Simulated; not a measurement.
# Se2B2Tm, r2SCAN: a self-consistent calculation at fixed positions

Program: an electronic-structure code (development build), plane waves with its own PAW datasets. The cell is a known structure type with other elements put in, then strained and with its atoms displaced. It was generated, and needn't be a real material.

## Input

Lengths are in Å, energies in eV and positions fractional. Keys for the starting density, mixing and convergence are left out.

```yaml
crystal:
  lattice:
    - [0.002831, 4.023204, -0.002705]
    - [4.038503, 0.002831, -0.004185]
    - [2.026241, 2.01662, -5.389536]
  atoms:
    - { symbol: Se, position: [0.790209, 0.318215, 0.461387], spin: 0.0 }
    - { symbol: Se, position: [0.240069, 0.753728, 0.512151], spin: 0.0 }
    - { symbol: B, position: [0.363907, 0.351408, 0.20486], spin: 0.0 }
    - { symbol: B, position: [0.569406, 0.629083, 0.698483], spin: 0.0 }
    - { symbol: Tm, position: [0.99861, 0.038, 0.015363], spin: 2.0 }
kpoints:
  mp_grid: { grid: [5, 5, 4], shift: [0.5, 0.0, 0.5] }
magnetization:
  spin_polarized: true
scf:
  occupations: { method: fermi_dirac, width: 0.1023 }
hamiltonian:
  pseudopotentials: { kind: paw }
  xc: r2scan
basis:
  ecutwfc: 500
```

## Result

- Free energy: -24187.7333 eV per cell, -4837.5467 eV per atom (its zero depends on the PAW datasets)
- Energy extrapolated to zero smearing: -24187.6573 eV per cell
- Valence electrons: 61
- k-points at the start of the run: 50
- Spin: collinear
- Total spin moment of the cell: about 1.4 μB

Electrons near each atom are the smooth valence density's integral over a sphere (radii in Å: Se 1.40, B 1.15, Tm 1.40). The spheres may overlap, only waves up to 11 Å⁻¹ are summed, and the values aren't ionic charges. The spin moments are the program's own, from other spheres that don't overlap.

| Atom | Electrons | Spin moment, μB |
|---|---|---|
| Se 1 | 15.18 | 0.00 |
| Se 2 | 15.27 | 0.00 |
| B 3 | 2.37 | 0.00 |
| B 4 | 2.62 | 0.01 |
| Tm 5 | 20.73 | 1.38 |

Long-wave Fourier components of the smooth valence density, as its integral over the cell times exp(-iG·r), in electrons:

| h k l | d, Å | Re | Im |
|---|---|---|---|
| 0 0 1 | 5.386 | -7.74 | -4.24 |
| 0 1 1 | 3.784 | 15.1 | -6.98 |
| 0 1 0 | 3.779 | 9.91 | -3.22 |
| 1 0 1 | 3.771 | 15.7 | -2.61 |
| 1 0 0 | 3.767 | 18.5 | -0.83 |
| 1 1 1 | 2.852 | -3.59 | 1.30 |
| 1 -1 0 | 2.848 | -3.64 | 1.32 |
| 0 0 2 | 2.693 | 31.6 | -0.96 |
| 0 1 2 | 2.686 | 16.8 | -5.55 |
| 1 0 2 | 2.681 | 12.3 | -1.75 |
| 0 1 -1 | 2.681 | 22.9 | -4.70 |
| 1 0 -1 | 2.677 | 9.63 | 2.54 |
| 1 1 2 | 2.523 | 31.8 | -8.83 |
| 1 -1 -1 | 2.518 | 32.8 | 5.50 |

This state isn't known to be the ground state. An open f shell has many self-consistent states, and a run often ends in a higher one.
